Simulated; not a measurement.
# Hf6Al2Fe, PBE: a self-consistent calculation at fixed positions

Program: an electronic-structure code (development build), plane waves with its own PAW datasets. The cell is a known structure type with other elements put in, then strained and with its atoms displaced. It was generated, and needn't be a real material.

## Input

Lengths are in Å, energies in eV and positions fractional. Keys for the starting density, mixing and convergence are left out.

```yaml
crystal:
  lattice:
    - [7.942453, 0.103764, -0.1045]
    - [-3.881364, 6.87234, 0.086697]
    - [-0.044334, 0.016875, 3.431308]
  atoms:
    - { symbol: Hf, position: [0.227026, 0.985846, 0.579295] }
    - { symbol: Hf, position: [0.753118, 0.755428, 0.528408] }
    - { symbol: Hf, position: [0.009169, 0.263865, 0.45729] }
    - { symbol: Al, position: [0.325312, 0.643316, 0.489637] }
    - { symbol: Al, position: [0.655831, 0.361964, 0.531225] }
    - { symbol: Fe, position: [0.045876, 0.040357, 0.045384] }
    - { symbol: Hf, position: [0.591437, 0.007567, 0.963134] }
    - { symbol: Hf, position: [0.409097, 0.424081, 0.02556] }
    - { symbol: Hf, position: [0.016594, 0.610959, 0.982168] }
kpoints:
  mp_grid: { grid: [3, 3, 5], shift: [0.5, 0.5, 0.0] }
magnetization:
  spin_polarized: false
scf:
  occupations: { method: fermi_dirac }
  lower_state_search: "off"
hamiltonian:
  pseudopotentials: { kind: paw }
  xc: pbe
basis:
  ecutwfc: 420
```

## Result

- Free energy: -99884.6163 eV per cell, -11098.2907 eV per atom (its zero depends on the PAW datasets)
- Energy extrapolated to zero smearing: -99884.4576 eV per cell
- Valence electrons: 178
- k-points at the start of the run: 23
- Spin: not polarised

Electrons near each atom are the smooth valence density's integral over a sphere (radii in Å: Hf 1.40, Al 1.40, Fe 1.40). The spheres may overlap, only waves up to 11 Å⁻¹ are summed, and the values aren't ionic charges.

| Atom | Electrons |
|---|---|
| Hf 1 | 24.15 |
| Hf 2 | 23.86 |
| Hf 3 | 24.00 |
| Al 4 | 2.30 |
| Al 5 | 2.17 |
| Fe 6 | 16.15 |
| Hf 7 | 23.75 |
| Hf 8 | 23.96 |
| Hf 9 | 23.90 |

Long-wave Fourier components of the smooth valence density, as its integral over the cell times exp(-iG·r), in electrons:

| h k l | d, Å | Re | Im |
|---|---|---|---|
| 1 0 0 | 6.966 | 23.4 | -7.97 |
| 0 1 0 | 6.922 | 18.4 | 1.73 |
| 1 -1 0 | 6.810 | 21.2 | 0.64 |
| 1 1 0 | 4.036 | -25.3 | -1.47 |
| 2 -1 0 | 3.969 | -29.0 | -7.49 |
| 1 -2 0 | 3.945 | -35.8 | -3.39 |
| 2 0 0 | 3.483 | 25.4 | -17.8 |
| 0 2 0 | 3.461 | 24.7 | -3.11 |
| 0 0 1 | 3.430 | 12.4 | 7.39 |
| 2 -2 0 | 3.405 | 27.0 | 0.91 |
| 1 0 -1 | 3.099 | -20.2 | -0.44 |
| 1 -1 -1 | 3.098 | -30.6 | 5.88 |
| 0 1 1 | 3.086 | -26.4 | 8.53 |
| 0 1 -1 | 3.061 | -3.09 | -12.9 |

This state isn't known to be the ground state.
